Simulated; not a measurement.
# HBaCl4O2, PBE: a self-consistent calculation at fixed positions

Program: an electronic-structure code (development build), plane waves with its own PAW datasets. The cell is a crystal's, with a point defect. It was generated, and needn't be a real material.

## Input

Lengths are in Å, energies in eV and positions fractional. Keys for the starting density, mixing and convergence are left out.

```yaml
crystal:
  lattice:
    - [5.624148, 3.638198, 0.0]
    - [5.618111, -3.628865, -0.003317]
    - [0.612046, -0.001961, -5.404108]
  atoms:
    - { symbol: H, position: [0.996383, 0.996669, 0.997088] }
    - { symbol: Ba, position: [0.661034, 0.656313, 0.697522] }
    - { symbol: Cl, position: [0.646491, 0.146198, 0.790061] }
    - { symbol: Cl, position: [0.852734, 0.354786, 0.210701] }
    - { symbol: Cl, position: [0.353512, 0.855908, 0.214165] }
    - { symbol: Cl, position: [0.146273, 0.648087, 0.782497] }
    - { symbol: O, position: [0.105473, 0.117139, 0.778945] }
    - { symbol: O, position: [0.884679, 0.895376, 0.219392] }
kpoints:
  mp_grid: { grid: [3, 3, 4], shift: [0.5, 0.5, 0.0] }
magnetization:
  spin_polarized: false
scf:
  occupations: { method: fermi_dirac }
  lower_state_search: "off"
hamiltonian:
  pseudopotentials: { kind: paw }
  xc: pbe
basis:
  ecutwfc: 420
```

## Result

- Free energy: -11413.1182 eV per cell, -1426.6398 eV per atom (its zero depends on the PAW datasets)
- Energy extrapolated to zero smearing: -11412.8291 eV per cell
- Valence electrons: 51
- k-points at the start of the run: 19
- Spin: not polarised

Electrons near each atom are the smooth valence density's integral over a sphere (radii in Å: H 0.66, Ba 1.40, Cl 1.28, O 0.95). The spheres may overlap, only waves up to 11 Å⁻¹ are summed, and the values aren't ionic charges.

| Atom | Electrons |
|---|---|
| H 1 | 0.40 |
| Ba 2 | 7.25 |
| Cl 3 | 5.97 |
| Cl 4 | 5.99 |
| Cl 5 | 5.99 |
| Cl 6 | 5.98 |
| O 7 | 5.16 |
| O 8 | 5.16 |

Long-wave Fourier components of the smooth valence density, as its integral over the cell times exp(-iG·r), in electrons:

| h k l | d, Å | Re | Im |
|---|---|---|---|
| 1 0 0 | 6.096 | 5.57 | 6.29 |
| 0 1 0 | 6.087 | 5.47 | 5.58 |
| 1 1 0 | 5.585 | 6.00 | -6.17 |
| 0 0 1 | 5.404 | 5.85 | 6.21 |
| 0 1 1 | 4.172 | 5.19 | -4.70 |
| 1 0 1 | 4.172 | 4.99 | -3.41 |
| 1 1 1 | 4.123 | -1.02 | -0.45 |
| 1 0 -1 | 3.927 | 0.50 | 1.16 |
| 0 1 -1 | 3.922 | 0.69 | 1.26 |
| 1 1 -1 | 3.682 | 5.75 | 3.09 |
| 1 -1 0 | 3.634 | -2.63 | 0.38 |
| 2 1 0 | 3.316 | 0.07 | 0.58 |
| 1 2 0 | 3.312 | -0.09 | 0.99 |
| 2 0 0 | 3.048 | -3.30 | -3.06 |

This state isn't known to be the ground state.
